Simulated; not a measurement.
# KZn2S2, a composed functional: a self-consistent calculation at fixed positions

Program: an electronic-structure code (development build), plane waves with its own PAW datasets. The cell is a known structure type with other elements put in, at an estimated volume. It was generated, and needn't be a real material.

## Input

Lengths are in Å, energies in eV and positions fractional. Keys for the starting density, mixing and convergence are left out.

```yaml
crystal:
  lattice:
    - [4.253176, 0.0, 0.0]
    - [-2.126588, 3.683361, 0.0]
    - [0.0, 0.0, 6.97614]
  atoms:
    - { symbol: K, position: [0.0, 0.0, 0.0] }
    - { symbol: Zn, position: [0.3333, 0.6667, 0.6225] }
    - { symbol: Zn, position: [0.6667, 0.3333, 0.3775] }
    - { symbol: S, position: [0.3333, 0.6667, 0.2529] }
    - { symbol: S, position: [0.6667, 0.3333, 0.7471] }
kpoints:
  mp_grid: { grid: [5, 5, 3], shift: [0.0, 0.0, 0.5] }
magnetization:
  spin_polarized: false
scf:
  occupations: { method: fermi_dirac, width: 0.1412 }
  lower_state_search: "off"
hamiltonian:
  pseudopotentials: { kind: paw }
  xc: { exchange: r2scan, correlation: pbesol }
basis:
  ecutwfc: 500
```

## Result

- Free energy: -10027.2128 eV per cell, -2005.4426 eV per atom (its zero depends on the PAW datasets)
- Energy extrapolated to zero smearing: -10027.1426 eV per cell
- Valence electrons: 45
- k-points at the start of the run: 24
- Spin: not polarised

Electrons near each atom are the smooth valence density's integral over a sphere (radii in Å: K 1.40, Zn 1.40, S 1.32). The spheres may overlap, only waves up to 11 Å⁻¹ are summed, and the values aren't ionic charges.

| Atom | Electrons |
|---|---|
| K 1 | 7.94 |
| Zn 2 | 11.06 |
| Zn 3 | 11.06 |
| S 4 | 5.33 |
| S 5 | 5.33 |

Long-wave Fourier components of the smooth valence density, as its integral over the cell times exp(-iG·r), in electrons:

| h k l | d, Å | Re | Im |
|---|---|---|---|
| 0 0 1 | 6.976 | -8.18 | 0.00 |
| 1 0 0 | 3.683 | -6.88 | 0.00 |
| 0 1 0 | 3.683 | -6.88 | 0.00 |
| 1 -1 0 | 3.683 | -6.90 | 0.00 |
| 0 0 2 | 3.488 | -0.45 | 0.00 |
| 1 0 1 | 3.257 | 17.1 | 0.00 |
| 1 0 -1 | 3.257 | 6.44 | 0.00 |
| 0 1 1 | 3.257 | 6.44 | 0.00 |
| 0 1 -1 | 3.257 | 17.1 | 0.00 |
| 1 -1 1 | 3.257 | 6.45 | 0.00 |
| 1 -1 -1 | 3.257 | 17.1 | 0.00 |
| 1 0 2 | 2.533 | -7.24 | 0.00 |
| 1 0 -2 | 2.533 | 18.9 | 0.00 |
| 0 1 2 | 2.533 | 18.9 | 0.00 |

This state isn't known to be the ground state.
